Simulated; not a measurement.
# Si4Tm2, r2SCAN: a self-consistent calculation at fixed positions

Program: an electronic-structure code (development build), plane waves with its own PAW datasets. The cell is strained, with displaced atoms. It was generated, and needn't be a real material.

## Input

Lengths are in Å, energies in eV and positions fractional. Keys for the starting density, mixing and convergence are left out.

```yaml
crystal:
  lattice:
    - [5.66711, 3.196111, -0.031006]
    - [-1.906567, 3.226475, 0.016413]
    - [-0.025596, 0.005682, 4.09064]
  atoms:
    - { symbol: Si, position: [0.153656, 0.501257, 0.476688], spin: 0.0 }
    - { symbol: Si, position: [0.670884, 0.017512, 0.495891], spin: 0.0 }
    - { symbol: Si, position: [0.325299, 0.988834, 0.563717], spin: 0.0 }
    - { symbol: Si, position: [0.827407, 0.523301, 0.51683], spin: 0.0 }
    - { symbol: Tm, position: [0.976638, 0.97489, 0.017818], spin: 2.0 }
    - { symbol: Tm, position: [0.51623, 0.503153, 0.06079], spin: -2.0 }
kpoints:
  mp_grid: { grid: [3, 5, 5], shift: [0.5, 0.0, 0.5] }
magnetization:
  spin_polarized: true
scf:
  occupations: { method: fermi_dirac }
hamiltonian:
  pseudopotentials: { kind: paw }
  xc: r2scan
basis:
  ecutwfc: 500
```

## Result

- Free energy: -28403.7848 eV per cell, -4733.9641 eV per atom (its zero depends on the PAW datasets)
- Energy extrapolated to zero smearing: -28403.7128 eV per cell
- Valence electrons: 62
- k-points at the start of the run: 38
- Spin: collinear
- Total spin moment of the cell: about 0.0 μB

Electrons near each atom are the smooth valence density's integral over a sphere (radii in Å: Si 1.40, Tm 1.40). The spheres may overlap, only waves up to 11 Å⁻¹ are summed, and the values aren't ionic charges. The spin moments are the program's own, from other spheres that don't overlap.

| Atom | Electrons | Spin moment, μB |
|---|---|---|
| Si 1 | 4.02 | 0.00 |
| Si 2 | 4.16 | 0.00 |
| Si 3 | 3.94 | 0.00 |
| Si 4 | 4.28 | 0.00 |
| Tm 5 | 21.03 | 1.49 |
| Tm 6 | 21.02 | -1.48 |

Long-wave Fourier components of the smooth valence density, as its integral over the cell times exp(-iG·r), in electrons:

| h k l | d, Å | Re | Im |
|---|---|---|---|
| 1 0 0 | 6.505 | 0.21 | 5.36 |
| 0 0 1 | 4.090 | 27.1 | -8.25 |
| 0 1 0 | 3.747 | -0.21 | 3.37 |
| 1 0 -1 | 3.477 | -0.39 | -0.29 |
| 1 0 1 | 3.448 | 1.99 | 7.99 |
| 1 -1 0 | 3.275 | 30.1 | -1.79 |
| 2 0 0 | 3.252 | 29.0 | 1.23 |
| 1 1 0 | 3.219 | 29.2 | 2.97 |
| 0 1 1 | 2.775 | 1.22 | 6.82 |
| 0 1 -1 | 2.751 | 0.54 | -1.80 |
| 1 -1 -1 | 2.572 | 28.6 | 5.80 |
| 2 0 -1 | 2.557 | 28.6 | 8.36 |
| 1 -1 1 | 2.542 | 28.1 | -8.06 |
| 2 0 1 | 2.534 | 26.4 | -5.26 |

This state isn't known to be the ground state. An open f shell has many self-consistent states, and a run often ends in a higher one.
